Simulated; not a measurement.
# CoV, a composed functional: a self-consistent calculation at fixed positions

Program: an electronic-structure code (development build), plane waves with its own PAW datasets. The cell is a known structure type with other elements put in, at an estimated volume. It was generated, and needn't be a real material.

## Input

Lengths are in Å, energies in eV and positions fractional. Keys for the starting density, mixing and convergence are left out.

```yaml
crystal:
  lattice:
    - [2.933627, 0.0, 0.0]
    - [0.0, 2.933627, 0.0]
    - [0.0, 0.0, 2.933627]
  atoms:
    - { symbol: Co, position: [0.0, 0.0, 0.0] }
    - { symbol: V, position: [0.5, 0.5, 0.5] }
kpoints:
  mp_grid: { grid: [4, 4, 4], shift: [0, 0, 0] }
magnetization:
  spin_polarized: false
scf:
  occupations: { method: fermi_dirac, width: 0.0395 }
hamiltonian:
  pseudopotentials: { kind: paw }
  xc:
    exchange: pbe
    correlation: pbe
    exx: { coeff: 0.194, omega: 0.183 }
basis:
  ecutwfc: 420
```

## Result

The hybrid ran on the mesh above. Its free energy and density were then corrected to a 6×6×6 mesh, by adding the change that a PBE run showed between the two meshes.

- Free energy: -8034.8246 eV per cell, -4017.4123 eV per atom (its zero depends on the PAW datasets)
- Valence electrons: 30
- k-points at the start of the run: 10
- Spin: not polarised

Electrons near each atom are the smooth valence density's integral over a sphere (radii in Å: Co 1.39, V 1.40). The spheres may overlap, only waves up to 11 Å⁻¹ are summed, and the values aren't ionic charges.

| Atom | Electrons |
|---|---|
| Co 1 | 17.04 |
| V 2 | 12.43 |

Long-wave Fourier components of the smooth valence density, as its integral over the cell times exp(-iG·r), in electrons:

| h k l | d, Å | Re | Im |
|---|---|---|---|
| 0 0 1 | 2.934 | 4.39 | 0.00 |
| 0 1 0 | 2.934 | 4.39 | 0.00 |
| 1 0 0 | 2.934 | 4.39 | 0.00 |
| 0 1 1 | 2.074 | 15.7 | 0.00 |
| 0 1 -1 | 2.074 | 15.7 | 0.00 |
| 1 0 1 | 2.074 | 15.7 | 0.00 |
| 1 0 -1 | 2.074 | 15.7 | 0.00 |
| 1 1 0 | 2.074 | 15.7 | 0.00 |
| 1 -1 0 | 2.074 | 15.7 | 0.00 |
| 1 1 1 | 1.694 | 3.53 | 0.00 |
| 1 1 -1 | 1.694 | 3.53 | 0.00 |
| 1 -1 1 | 1.694 | 3.53 | 0.00 |
| 1 -1 -1 | 1.694 | 3.53 | 0.00 |
| 0 0 2 | 1.467 | 10.4 | 0.00 |

This state isn't known to be the ground state.
